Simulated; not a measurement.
# In2Fe2O6, PBE: a self-consistent calculation at fixed positions

Program: an electronic-structure code (development build), plane waves with its own PAW datasets. The cell is strained, with displaced atoms. It was generated, and needn't be a real material.

## Input

Lengths are in Å, energies in eV and positions fractional. Keys for the starting density, mixing and convergence are left out.

```yaml
crystal:
  lattice:
    - [3.362366, 0.014568, 0.016819]
    - [-1.668567, 2.896173, 0.005953]
    - [0.061548, 0.060691, 12.218123]
  atoms:
    - { symbol: In, position: [0.997995, 0.989902, 0.99538] }
    - { symbol: In, position: [0.998244, 0.946103, 0.505356] }
    - { symbol: Fe, position: [0.711151, 0.353817, 0.245204] }
    - { symbol: Fe, position: [0.329789, 0.669135, 0.740664] }
    - { symbol: O, position: [0.667141, 0.342086, 0.076261] }
    - { symbol: O, position: [0.331787, 0.668995, 0.573312] }
    - { symbol: O, position: [0.642674, 0.352568, 0.422505] }
    - { symbol: O, position: [0.318677, 0.733086, 0.920774] }
    - { symbol: O, position: [0.975181, 0.033644, 0.245146] }
    - { symbol: O, position: [0.954782, 0.98807, 0.750917] }
kpoints:
  mp_grid: { grid: [6, 6, 2], shift: [0.0, 0.0, 0.0] }
magnetization:
  spin_polarized: false
scf:
  occupations: { method: fermi_dirac }
  lower_state_search: "off"
hamiltonian:
  pseudopotentials: { kind: paw }
  xc: pbe
basis:
  ecutwfc: 420
```

## Result

- Free energy: -23556.3085 eV per cell, -2355.6309 eV per atom (its zero depends on the PAW datasets)
- Energy extrapolated to zero smearing: -23556.1407 eV per cell
- Valence electrons: 94
- k-points at the start of the run: 40
- Spin: not polarised

Electrons near each atom are the smooth valence density's integral over a sphere (radii in Å: In 1.40, Fe 1.40, O 0.95). The spheres may overlap, only waves up to 11 Å⁻¹ are summed, and the values aren't ionic charges.

| Atom | Electrons |
|---|---|
| In 1 | 11.86 |
| In 2 | 11.90 |
| Fe 3 | 16.23 |
| Fe 4 | 15.98 |
| O 5 | 5.68 |
| O 6 | 5.75 |
| O 7 | 5.68 |
| O 8 | 5.72 |
| O 9 | 5.66 |
| O 10 | 5.62 |

Long-wave Fourier components of the smooth valence density, as its integral over the cell times exp(-iG·r), in electrons:

| h k l | d, Å | Re | Im |
|---|---|---|---|
| 0 0 1 | 12.217 | -0.30 | 0.72 |
| 0 0 2 | 6.109 | -4.99 | -2.59 |
| 0 0 3 | 4.072 | 0.10 | 1.78 |
| 0 0 4 | 3.054 | 40.1 | 4.07 |
| 1 0 0 | 2.921 | 6.17 | 2.50 |
| 0 1 0 | 2.903 | 3.00 | 4.20 |
| 1 -1 0 | 2.899 | 0.46 | -1.65 |
| 1 0 1 | 2.849 | 27.8 | -0.67 |
| 1 0 -1 | 2.832 | -25.4 | 3.04 |
| 0 1 1 | 2.831 | -24.3 | 0.48 |
| 1 -1 1 | 2.823 | -24.9 | 0.41 |
| 0 1 -1 | 2.818 | 28.9 | -5.51 |
| 1 -1 -1 | 2.818 | 22.1 | -0.20 |
| 1 0 2 | 2.649 | 8.39 | -2.76 |

This state isn't known to be the ground state.
